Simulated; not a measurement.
# Cu5Ce, PBE: a self-consistent calculation at fixed positions

Program: an electronic-structure code (development build), plane waves with its own PAW datasets. The cell is a known structure type with other elements put in, then strained and with its atoms displaced. It was generated, and needn't be a real material.

## Input

Lengths are in Å, energies in eV and positions fractional. Keys for the starting density, mixing and convergence are left out.

```yaml
crystal:
  lattice:
    - [2.518024, 4.544177, 0.04769]
    - [-2.537081, 4.555179, 0.098713]
    - [-0.041953, 0.069499, 4.121044]
  atoms:
    - { symbol: Cu, position: [0.502066, 0.518155, 0.521979] }
    - { symbol: Cu, position: [0.522603, 0.967171, 0.518158] }
    - { symbol: Cu, position: [0.997969, 0.493895, 0.496827] }
    - { symbol: Ce, position: [0.039374, 0.009614, 0.979348] }
    - { symbol: Cu, position: [0.357625, 0.327751, 0.006308] }
    - { symbol: Cu, position: [0.649096, 0.670721, 0.971741] }
kpoints:
  mp_grid: { grid: [4, 4, 5], shift: [0.0, 0.0, 0.0] }
magnetization:
  spin_polarized: false
scf:
  occupations: { method: fermi_dirac }
  lower_state_search: "off"
hamiltonian:
  pseudopotentials: { kind: paw }
  xc: pbe
basis:
  ecutwfc: 420
```

## Result

- Free energy: -39701.6486 eV per cell, -6616.9414 eV per atom (its zero depends on the PAW datasets)
- Energy extrapolated to zero smearing: -39701.4930 eV per cell
- Valence electrons: 107
- k-points at the start of the run: 42
- Spin: not polarised

Electrons near each atom are the smooth valence density's integral over a sphere (radii in Å: Cu 1.40, Ce 1.40). The spheres may overlap, only waves up to 11 Å⁻¹ are summed, and the values aren't ionic charges.

| Atom | Electrons |
|---|---|
| Cu 1 | 18.71 |
| Cu 2 | 18.75 |
| Cu 3 | 18.67 |
| Ce 4 | 9.31 |
| Cu 5 | 18.64 |
| Cu 6 | 18.85 |

Long-wave Fourier components of the smooth valence density, as the integral over the cell of the density times exp(-iG·r), in electrons:

| h k l | d, Å | Re | Im |
|---|---|---|---|
| 1 1 0 | 4.548 | -23.4 | -6.17 |
| 0 1 0 | 4.425 | -25.3 | 4.15 |
| 1 0 0 | 4.411 | -29.6 | 1.36 |
| 0 0 1 | 4.119 | -9.42 | 6.95 |
| 1 1 1 | 3.104 | 10.9 | 2.88 |
| 0 1 1 | 3.067 | 2.37 | -5.08 |
| 1 0 -1 | 3.013 | 3.62 | 1.20 |
| 1 0 1 | 3.008 | -1.67 | -7.90 |
| 1 1 -1 | 3.004 | 3.78 | 2.22 |
| 0 1 -1 | 2.966 | 8.78 | -4.10 |
| 1 2 0 | 2.604 | 17.5 | -0.72 |
| 2 1 0 | 2.596 | 15.7 | -2.78 |
| 1 -1 0 | 2.527 | 16.8 | 4.97 |
| 2 2 0 | 2.274 | 22.2 | -1.15 |

This state isn't known to be the ground state. Spin polarisation was switched off, and a magnetic state may lie much lower.
